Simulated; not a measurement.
# Rh3Pa, r2SCAN +U: a self-consistent calculation at fixed positions

Program: an electronic-structure code (development build), plane waves with its own PAW datasets. The cell is strained, with displaced atoms. It was generated, and needn't be a real material.

## Input

Lengths are in Å, energies in eV and positions fractional. Keys for the starting density, mixing and convergence are left out.

```yaml
crystal:
  lattice:
    - [4.106637, -0.006243, -0.009062]
    - [-0.006243, 4.111566, 0.01062]
    - [-0.009062, 0.01062, 4.139985]
  atoms:
    - { symbol: Rh, position: [0.022825, 0.539367, 0.51762] }
    - { symbol: Rh, position: [0.554134, 0.026917, 0.514862] }
    - { symbol: Rh, position: [0.494636, 0.498152, 0.028341] }
    - { symbol: Pa, position: [0.056928, 0.994914, 0.005315] }
kpoints:
  mp_grid: { grid: [5, 5, 4], shift: [0.0, 0.0, 0.0] }
magnetization:
  spin_polarized: false
scf:
  occupations: { method: gaussian, width: 0.0458 }
  lower_state_search: "off"
hamiltonian:
  pseudopotentials: { kind: paw }
  xc: r2scan
  hubbard:
    projectors: all-electron-ortho-atomic
    sites: [{ species: Pa, l: f, u_eff: 5.75 }]
basis:
  ecutwfc: 500
```

## Result

- Free energy: -32903.3392 eV per cell, -8225.8348 eV per atom (its zero depends on the PAW datasets)
- Energy extrapolated to zero smearing: -32903.3363 eV per cell
- Valence electrons: 64
- k-points at the start of the run: 51
- Spin: not polarised

Electrons near each atom are the smooth valence density's integral over a sphere (radii in Å: Rh 1.40, Pa 1.40). The spheres may overlap, only waves up to 11 Å⁻¹ are summed, and the values aren't ionic charges.

| Atom | Electrons |
|---|---|
| Rh 1 | 16.37 |
| Rh 2 | 16.35 |
| Rh 3 | 16.40 |
| Pa 4 | 9.68 |

Eigenvalues of the Hubbard occupation matrices (for one spin):

- Pa 4 5f: 0.05 0.05 0.05 0.07 0.09 0.09 0.10

Long-wave Fourier components of the smooth valence density, as its integral over the cell times exp(-iG·r), in electrons:

| h k l | d, Å | Re | Im |
|---|---|---|---|
| 0 0 1 | 4.140 | -6.10 | 0.13 |
| 0 1 0 | 4.112 | -5.84 | 1.12 |
| 1 0 0 | 4.107 | -5.89 | -0.47 |
| 0 1 1 | 2.925 | -6.40 | 0.77 |
| 1 0 -1 | 2.922 | -6.53 | -5.84 |
| 1 -1 0 | 2.910 | -6.37 | -0.70 |
| 0 1 -1 | 2.910 | -6.13 | -2.34 |
| 1 0 1 | 2.909 | -7.08 | -1.92 |
| 1 1 0 | 2.901 | -4.36 | 8.24 |
| 1 -1 -1 | 2.388 | 27.5 | 1.94 |
| 1 1 1 | 2.376 | 25.1 | -10.9 |
| 1 1 -1 | 2.375 | 26.5 | -4.61 |
| 1 -1 1 | 2.373 | 27.2 | -4.61 |
| 0 0 2 | 2.070 | 22.0 | -5.42 |

This state isn't known to be the ground state.
